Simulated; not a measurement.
# Cs2Zn6Se4, PBE: a self-consistent calculation at fixed positions

Program: an electronic-structure code (development build), plane waves with its own PAW datasets. The cell is a known structure type with other elements put in, then strained and with its atoms displaced. It was generated, and needn't be a real material.

## Input

Lengths are in Å, energies in eV and positions fractional. Keys for the starting density, mixing and convergence are left out.

```yaml
crystal:
  lattice:
    - [-0.053443, 4.378406, 0.048698]
    - [8.220461, -2.28994, -0.04032]
    - [3.439363, -0.134175, -8.179977]
  atoms:
    - { symbol: Cs, position: [0.15005, 0.273923, 0.954216] }
    - { symbol: Cs, position: [0.865134, 0.722451, 0.045985] }
    - { symbol: Zn, position: [0.594442, 0.181008, 0.36472] }
    - { symbol: Zn, position: [0.410127, 0.818372, 0.640608] }
    - { symbol: Se, position: [0.52447, 0.046608, 0.763578] }
    - { symbol: Se, position: [0.48662, 0.956073, 0.229353] }
    - { symbol: Zn, position: [0.056841, 0.113008, 0.60625] }
    - { symbol: Zn, position: [0.934124, 0.888271, 0.402628] }
    - { symbol: Se, position: [0.188722, 0.38888, 0.30979] }
    - { symbol: Se, position: [0.793981, 0.607401, 0.684752] }
    - { symbol: Zn, position: [0.691327, 0.376609, 0.561601] }
    - { symbol: Zn, position: [0.305744, 0.624084, 0.441748] }
kpoints:
  mp_grid: { grid: [4, 3, 3], shift: [0.0, 0.0, 0.0] }
magnetization:
  spin_polarized: false
scf:
  occupations: { method: fermi_dirac }
  lower_state_search: "off"
hamiltonian:
  pseudopotentials: { kind: paw }
  xc: pbe
basis:
  ecutwfc: 420
```

## Result

- Free energy: -53134.5139 eV per cell, -4427.8762 eV per atom (its zero depends on the PAW datasets)
- Energy extrapolated to zero smearing: -53134.4111 eV per cell
- Valence electrons: 154
- k-points at the start of the run: 19
- Spin: not polarised

Electrons near each atom are the smooth valence density's integral over a sphere (radii in Å: Cs 1.40, Zn 1.40, Se 1.40). The spheres may overlap, only waves up to 11 Å⁻¹ are summed, and the values aren't ionic charges.

| Atom | Electrons |
|---|---|
| Cs 1 | 6.71 |
| Cs 2 | 6.71 |
| Zn 3 | 11.11 |
| Zn 4 | 11.12 |
| Se 5 | 15.09 |
| Se 6 | 15.05 |
| Zn 7 | 11.17 |
| Zn 8 | 11.14 |
| Se 9 | 14.99 |
| Se 10 | 15.00 |
| Zn 11 | 11.15 |
| Zn 12 | 11.11 |

Long-wave Fourier components of the smooth valence density, as its integral over the cell times exp(-iG·r), in electrons:

| h k l | d, Å | Re | Im |
|---|---|---|---|
| 0 0 1 | 8.172 | -47.7 | 0.83 |
| 0 1 0 | 7.546 | 13.6 | -0.56 |
| 0 1 1 | 7.086 | -1.34 | 0.14 |
| 0 1 -1 | 4.706 | 10.9 | -0.30 |
| 0 1 2 | 4.376 | -3.97 | 0.83 |
| 1 -1 0 | 4.219 | -15.9 | 1.48 |
| 1 0 0 | 4.188 | -16.2 | 1.71 |
| 0 0 2 | 4.086 | -18.6 | -2.26 |
| 0 2 1 | 4.083 | 26.1 | 0.54 |
| 1 -1 -1 | 3.965 | -16.2 | -1.42 |
| 1 0 1 | 3.865 | -15.3 | -2.61 |
| 0 2 0 | 3.773 | 8.74 | -0.48 |
| 1 0 -1 | 3.603 | 18.3 | -0.23 |
| 1 -1 1 | 3.564 | 20.7 | 0.72 |

This state isn't known to be the ground state.
